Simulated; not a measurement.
# Si4Te4, a composed functional: a self-consistent calculation at fixed positions

Program: an electronic-structure code (development build), plane waves with its own PAW datasets. The cell is a known structure type with other elements put in, then strained and with its atoms displaced. It was generated, and needn't be a real material.

## Input

Lengths are in Å, energies in eV and positions fractional. Keys for the starting density, mixing and convergence are left out.

```yaml
crystal:
  lattice:
    - [7.279257, 0.090139, 0.095612]
    - [0.04801, 3.934285, -0.012965]
    - [0.073931, -0.018822, 5.586332]
  atoms:
    - { symbol: Si, position: [0.068201, 0.234698, 0.824205] }
    - { symbol: Si, position: [0.415806, 0.755396, 0.331044] }
    - { symbol: Si, position: [0.57867, 0.26394, 0.6697] }
    - { symbol: Si, position: [0.93247, 0.762596, 0.168595] }
    - { symbol: Te, position: [0.174622, 0.252158, 0.378991] }
    - { symbol: Te, position: [0.335429, 0.754593, 0.879578] }
    - { symbol: Te, position: [0.665386, 0.257519, 0.122242] }
    - { symbol: Te, position: [0.832261, 0.730103, 0.628841] }
kpoints:
  mp_grid: { grid: [2, 3, 2], shift: [0, 0, 0] }
magnetization:
  spin_polarized: false
scf:
  occupations: { method: fermi_dirac, width: 0.0185 }
hamiltonian:
  pseudopotentials: { kind: paw }
  xc: { exchange: pbesol, correlation: pbesol, exx: { coeff: 0.269 } }
basis:
  ecutwfc: 420
```

## Result

The hybrid ran on the mesh above. Its free energy and density were then corrected to a 3×5×3 mesh, by adding the change that a PBEsol run showed between the two meshes.

- Free energy: -30219.9024 eV per cell, -3777.4878 eV per atom (its zero depends on the PAW datasets)
- Valence electrons: 80
- k-points at the start of the run: 8
- Spin: not polarised

Electrons near each atom are the smooth valence density's integral over a sphere (radii in Å: Si 1.40, Te 1.40). The spheres may overlap, only waves up to 11 Å⁻¹ are summed, and the values aren't ionic charges.

| Atom | Electrons |
|---|---|
| Si 1 | 3.21 |
| Si 2 | 3.26 |
| Si 3 | 3.22 |
| Si 4 | 3.14 |
| Te 5 | 14.29 |
| Te 6 | 14.24 |
| Te 7 | 14.23 |
| Te 8 | 14.26 |

Long-wave Fourier components of the smooth valence density, as its integral over the cell times exp(-iG·r), in electrons:

| h k l | d, Å | Re | Im |
|---|---|---|---|
| 1 0 0 | 7.276 | -0.74 | -0.36 |
| 0 0 1 | 5.585 | 0.35 | 0.42 |
| 1 0 1 | 4.488 | -14.3 | 1.11 |
| 1 0 -1 | 4.375 | -12.4 | 0.00 |
| 0 1 0 | 3.933 | -1.56 | -0.07 |
| 2 0 0 | 3.638 | -18.5 | 0.61 |
| 1 1 0 | 3.496 | -0.44 | -1.48 |
| 1 -1 0 | 3.425 | -0.20 | -2.09 |
| 0 1 -1 | 3.227 | 24.4 | 0.91 |
| 0 1 1 | 3.205 | -22.4 | 0.13 |
| 2 0 1 | 3.086 | -19.0 | 0.52 |
| 2 0 -1 | 3.012 | 20.5 | -0.40 |
| 1 1 1 | 2.972 | 24.0 | -0.65 |
| 1 1 -1 | 2.955 | 21.6 | 0.85 |

This state isn't known to be the ground state.
